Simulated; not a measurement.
# Li4Be2Cl8, a composed functional: a self-consistent calculation at fixed positions

Program: an electronic-structure code (development build), plane waves with its own PAW datasets. The cell is a known structure type with other elements put in, at an estimated volume. It was generated, and needn't be a real material.

## Input

Lengths are in Å, energies in eV and positions fractional. Keys for the starting density, mixing and convergence are left out.

```yaml
crystal:
  lattice:
    - [-7.407111, 0.0, 0.0]
    - [3.389306, -3.749693, 5.059437]
    - [-3.389306, 3.749693, 5.059437]
  atoms:
    - { symbol: Li, position: [0.75, 0.812, 0.812] }
    - { symbol: Li, position: [0.25, 0.188, 0.188] }
    - { symbol: Li, position: [0.0, 0.5, 0.5] }
    - { symbol: Li, position: [0.5, 0.5, 0.5] }
    - { symbol: Be, position: [0.5, 0.0, 0.5] }
    - { symbol: Be, position: [0.0, 0.5, 0.0] }
    - { symbol: Cl, position: [0.9982, 0.2613, 0.7533] }
    - { symbol: Cl, position: [0.5018, 0.7533, 0.2613] }
    - { symbol: Cl, position: [0.0018, 0.7387, 0.2467] }
    - { symbol: Cl, position: [0.4982, 0.2467, 0.7387] }
    - { symbol: Cl, position: [0.0023, 0.266, 0.25] }
    - { symbol: Cl, position: [0.4977, 0.25, 0.266] }
    - { symbol: Cl, position: [0.9977, 0.734, 0.75] }
    - { symbol: Cl, position: [0.5023, 0.75, 0.734] }
kpoints:
  mp_grid: { grid: [4, 3, 3], shift: [0.0, 0.0, 0.0] }
magnetization:
  spin_polarized: false
scf:
  occupations: { method: fermi_dirac, width: 0.1479 }
  lower_state_search: "off"
hamiltonian:
  pseudopotentials: { kind: paw }
  xc: { exchange: r2scan, correlation: pbe }
basis:
  ecutwfc: 500
```

## Result

- Free energy: -9697.6921 eV per cell, -692.6923 eV per atom (its zero depends on the PAW datasets)
- Energy extrapolated to zero smearing: -9697.6921 eV per cell
- Valence electrons: 72
- k-points at the start of the run: 14
- Spin: not polarised

Electrons near each atom are the smooth valence density's integral over a sphere (radii in Å: Li 1.40, Be 1.31, Cl 1.28). The spheres may overlap, only waves up to 11 Å⁻¹ are summed, and the values aren't ionic charges.

| Atom | Electrons |
|---|---|
| Li 1 | 3.40 |
| Li 2 | 3.40 |
| Li 3 | 2.71 |
| Li 4 | 2.71 |
| Be 5 | 1.04 |
| Be 6 | 1.04 |
| Cl 7 | 6.24 |
| Cl 8 | 6.24 |
| Cl 9 | 6.24 |
| Cl 10 | 6.24 |
| Cl 11 | 6.30 |
| Cl 12 | 6.30 |
| Cl 13 | 6.30 |
| Cl 14 | 6.30 |

Long-wave Fourier components of the smooth valence density, as the integral over the cell of the density times exp(-iG·r), in electrons:

| h k l | d, Å | Re | Im |
|---|---|---|---|
| 0 0 1 | 6.025 | -4.81 | 0.00 |
| 0 1 0 | 6.025 | -4.81 | 0.00 |
| 1 0 1 | 5.963 | -0.18 | 0.00 |
| 1 -1 0 | 5.963 | 0.18 | 0.00 |
| 0 1 1 | 5.059 | -0.10 | 0.00 |
| 0 1 -1 | 3.750 | 6.96 | 0.00 |
| 1 1 1 | 3.722 | -2.73 | 0.00 |
| 1 -1 -1 | 3.722 | 2.73 | 0.00 |
| 2 -1 1 | 3.691 | -0.88 | 0.00 |
| 1 0 2 | 3.576 | -3.04 | 0.00 |
| 1 -2 0 | 3.576 | 3.04 | 0.00 |
| 1 0 -1 | 3.276 | 6.25 | 0.00 |
| 1 1 0 | 3.276 | -6.25 | 0.00 |
| 2 0 1 | 3.246 | -6.71 | 0.00 |

This state isn't known to be the ground state.
